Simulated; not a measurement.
# Pb2V6, PBE: a self-consistent calculation at fixed positions

Program: an electronic-structure code (development build), plane waves with its own PAW datasets. The cell is strained, with displaced atoms. It was generated, and needn't be a real material.

## Input

Lengths are in Å, energies in eV and positions fractional. Keys for the starting density, mixing and convergence are left out.

```yaml
crystal:
  lattice:
    - [5.105401, 0.002775, 0.063243]
    - [0.002775, 5.196245, -0.036973]
    - [0.063243, -0.036973, 4.902]
  atoms:
    - { symbol: Pb, position: [0.001065, 0.002202, 0.993814] }
    - { symbol: Pb, position: [0.500077, 0.490314, 0.495747] }
    - { symbol: V, position: [0.245299, 0.017038, 0.503898] }
    - { symbol: V, position: [0.495498, 0.752367, 0.000856] }
    - { symbol: V, position: [0.758404, 0.996658, 0.508682] }
    - { symbol: V, position: [0.493191, 0.251496, 0.002505] }
    - { symbol: V, position: [0.992253, 0.495807, 0.735639] }
    - { symbol: V, position: [0.989253, 0.491704, 0.260531] }
kpoints:
  mp_grid: { grid: [4, 4, 4], shift: [0.5, 0.5, 0.5] }
magnetization:
  spin_polarized: false
scf:
  occupations: { method: fermi_dirac }
  lower_state_search: "off"
hamiltonian:
  pseudopotentials: { kind: paw }
  xc: pbe
basis:
  ecutwfc: 420
```

## Result

- Free energy: -41285.1166 eV per cell, -5160.6396 eV per atom (its zero depends on the PAW datasets)
- Energy extrapolated to zero smearing: -41284.9394 eV per cell
- Valence electrons: 106
- k-points at the start of the run: 32
- Spin: not polarised

Electrons near each atom are the smooth valence density's integral over a sphere (radii in Å: Pb 1.40, V 1.40). The spheres may overlap, only waves up to 11 Å⁻¹ are summed, and the values aren't ionic charges.

| Atom | Electrons |
|---|---|
| Pb 1 | 12.46 |
| Pb 2 | 12.47 |
| V 3 | 12.23 |
| V 4 | 12.15 |
| V 5 | 12.22 |
| V 6 | 12.21 |
| V 7 | 12.28 |
| V 8 | 12.27 |

Long-wave Fourier components of the smooth valence density, as the integral over the cell of the density times exp(-iG·r), in electrons:

| h k l | d, Å | Re | Im |
|---|---|---|---|
| 0 1 0 | 5.196 | 0.04 | -2.66 |
| 1 0 0 | 5.104 | 0.88 | 0.42 |
| 0 0 1 | 4.901 | -1.70 | 0.74 |
| 1 1 0 | 3.644 | -1.62 | -1.48 |
| 1 -1 0 | 3.639 | 1.01 | -0.78 |
| 0 1 -1 | 3.591 | 0.80 | -0.06 |
| 1 0 1 | 3.580 | -3.53 | 0.01 |
| 0 1 1 | 3.539 | 0.07 | 2.60 |
| 1 0 -1 | 3.491 | -3.36 | -1.58 |
| 1 -1 1 | 2.962 | -0.65 | 0.65 |
| 1 1 1 | 2.935 | 1.01 | -0.41 |
| 1 1 -1 | 2.913 | 2.02 | -0.54 |
| 1 -1 -1 | 2.883 | -0.05 | 0.31 |
| 0 2 0 | 2.598 | 27.4 | 0.85 |

This state isn't known to be the ground state.
